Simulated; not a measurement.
# Cl3SiCF2, a composed functional: a self-consistent calculation at fixed positions

Program: an electronic-structure code (development build), plane waves with its own PAW datasets. The system is an isolated atom, molecule or cluster in a periodic box.

## Input

Lengths are in Å, energies in eV and positions fractional. Keys for the starting density, mixing and convergence are left out.

```yaml
crystal:
  lattice:
    - [16.3007, 0.0, 0.0]
    - [0.0, 16.3007, 0.0]
    - [0.0, 0.0, 16.3007]
  atoms:
    - { symbol: Cl, position: [0.5, 0.5, 0.5] }
    - { symbol: Si, position: [0.448827897, 0.396782404, 0.548333714] }
    - { symbol: Cl, position: [0.5, 0.293564807, 0.5] }
    - { symbol: Cl, position: [0.456736541, 0.396782404, 0.673175704] }
    - { symbol: C, position: [0.331926788, 0.396782404, 0.518275918] }
    - { symbol: F, position: [0.324117198, 0.396782404, 0.434892285] }
    - { symbol: F, position: [0.293277129, 0.464165856, 0.547419334] }
kpoints:
  mp_grid: { grid: [1, 1, 1], shift: [0, 0, 0] }
magnetization:
  spin_polarized: true
scf:
  occupations: { method: fermi_dirac }
hamiltonian:
  pseudopotentials: { kind: paw }
  xc:
    exchange: pbe
    correlation: pbe
    exx: { coeff: 0.364, omega: 0.281 }
basis:
  ecutwfc: 420
```

## Result

- Free energy: -5746.3409 eV per cell, -820.9058 eV per atom (its zero depends on the PAW datasets)
- Valence electrons: 43
- k-points at the start of the run: 1
- Spin: collinear
- Total spin moment of the cell: about 1.0 μB

Electrons near each atom are the smooth valence density's integral over a sphere (radii in Å: Cl 1.28, Si 1.40, C 1.06, F 0.96). The spheres may overlap, only waves up to 11 Å⁻¹ are summed, and the values aren't ionic charges. The spin moments are the program's own, from other spheres that don't overlap.

| Atom | Electrons | Spin moment, μB |
|---|---|---|
| Cl 1 | 6.30 | 0.02 |
| Si 2 | 4.30 | 0.03 |
| Cl 3 | 6.30 | 0.00 |
| Cl 4 | 6.30 | 0.00 |
| C 5 | 4.69 | 0.27 |
| F 6 | 6.85 | 0.07 |
| F 7 | 6.86 | 0.07 |

Long-wave Fourier components of the smooth valence density, as its integral over the cell times exp(-iG·r), in electrons:

| h k l | d, Å | Re | Im |
|---|---|---|---|
| 0 0 1 | 16.301 | -37.3 | 6.88 |
| 0 1 0 | 16.301 | -32.6 | -21.1 |
| 1 0 0 | 16.301 | -30.7 | -19.3 |
| 0 1 1 | 11.526 | 31.4 | 12.2 |
| 0 1 -1 | 11.526 | 24.9 | 23.6 |
| 1 0 1 | 11.526 | 27.8 | 11.0 |
| 1 0 -1 | 11.526 | 24.2 | 23.4 |
| 1 1 0 | 11.526 | 13.1 | 32.1 |
| 1 -1 0 | 11.526 | 31.0 | 0.60 |
| 1 1 1 | 9.411 | -15.8 | -23.1 |
| 1 1 -1 | 9.411 | -5.45 | -32.3 |
| 1 -1 1 | 9.411 | -24.5 | 3.66 |
| 1 -1 -1 | 9.411 | -28.0 | -6.75 |
| 0 0 2 | 8.150 | 25.4 | -6.75 |

This state isn't known to be the ground state.
